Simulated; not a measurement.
# C8Sc6Pt2, r2SCAN: a self-consistent calculation at fixed positions

Program: an electronic-structure code (development build), plane waves with its own PAW datasets. The cell is a known structure type with other elements put in, at an estimated volume. It was generated, and needn't be a real material.

## Input

Lengths are in Å, energies in eV and positions fractional. Keys for the starting density, mixing and convergence are left out.

```yaml
crystal:
  lattice:
    - [5.597865, 0.0, 0.0]
    - [2.798932, -6.118603, 0.0]
    - [1.481781, 0.0, -5.397977]
  atoms:
    - { symbol: C, position: [0.2901, 0.2582, 0.9187] }
    - { symbol: C, position: [0.4517, 0.2582, 0.0813] }
    - { symbol: C, position: [0.7099, 0.7418, 0.0813] }
    - { symbol: C, position: [0.5483, 0.7418, 0.9187] }
    - { symbol: C, position: [0.0466, 0.7438, 0.4184] }
    - { symbol: C, position: [0.2096, 0.7438, 0.5816] }
    - { symbol: C, position: [0.9534, 0.2562, 0.5816] }
    - { symbol: C, position: [0.7904, 0.2562, 0.4184] }
    - { symbol: Sc, position: [0.18953, 0.62094, 0.0] }
    - { symbol: Sc, position: [0.81047, 0.37906, 0.0] }
    - { symbol: Sc, position: [0.30846, 0.38308, 0.5] }
    - { symbol: Sc, position: [0.69154, 0.61692, 0.5] }
    - { symbol: Sc, position: [0.761, 0.0, 0.7621] }
    - { symbol: Sc, position: [0.239, 0.0, 0.2379] }
    - { symbol: Pt, position: [0.27099, 0.0, 0.72876] }
    - { symbol: Pt, position: [0.72901, 0.0, 0.27124] }
kpoints:
  mp_grid: { grid: [4, 3, 4], shift: [0.0, 0.0, 0.5] }
magnetization:
  spin_polarized: false
scf:
  occupations: { method: gaussian, width: 0.015 }
  lower_state_search: "off"
hamiltonian:
  pseudopotentials: { kind: paw }
  xc: r2scan
basis:
  ecutwfc: 500
```

## Result

- Free energy: -39939.6557 eV per cell, -2496.2285 eV per atom (its zero depends on the PAW datasets)
- Energy extrapolated to zero smearing: -39939.6555 eV per cell
- Valence electrons: 134
- k-points at the start of the run: 24
- Spin: not polarised

Electrons near each atom are the smooth valence density's integral over a sphere (radii in Å: C 1.06, Sc 1.40, Pt 1.40). The spheres may overlap, only waves up to 11 Å⁻¹ are summed, and the values aren't ionic charges.

| Atom | Electrons |
|---|---|
| C 1 | 4.16 |
| C 2 | 4.16 |
| C 3 | 4.16 |
| C 4 | 4.16 |
| C 5 | 4.16 |
| C 6 | 4.16 |
| C 7 | 4.16 |
| C 8 | 4.16 |
| Sc 9 | 9.83 |
| Sc 10 | 9.83 |
| Sc 11 | 9.86 |
| Sc 12 | 9.86 |
| Sc 13 | 9.93 |
| Sc 14 | 9.93 |
| Pt 15 | 17.45 |
| Pt 16 | 17.45 |

Long-wave Fourier components of the smooth valence density, as its integral over the cell times exp(-iG·r), in electrons:

| h k l | d, Å | Re | Im |
|---|---|---|---|
| 0 1 0 | 6.119 | 21.5 | 0.00 |
| 0 0 1 | 5.398 | -2.69 | 0.00 |
| 1 0 0 | 4.939 | -2.45 | 0.00 |
| 1 1 0 | 4.939 | -2.45 | 0.00 |
| 1 0 1 | 4.183 | 14.6 | 0.00 |
| 1 1 1 | 4.183 | 14.6 | 0.00 |
| 0 1 1 | 4.048 | -2.26 | 0.00 |
| 0 1 -1 | 4.048 | -2.26 | 0.00 |
| 1 0 -1 | 3.271 | -13.1 | 0.00 |
| 1 1 -1 | 3.271 | -13.1 | 0.00 |
| 1 -1 0 | 3.254 | -2.24 | 0.00 |
| 1 2 0 | 3.254 | -2.24 | 0.00 |
| 0 2 0 | 3.059 | 17.7 | 0.00 |
| 1 -1 1 | 3.007 | -6.26 | 0.00 |

This state isn't known to be the ground state.
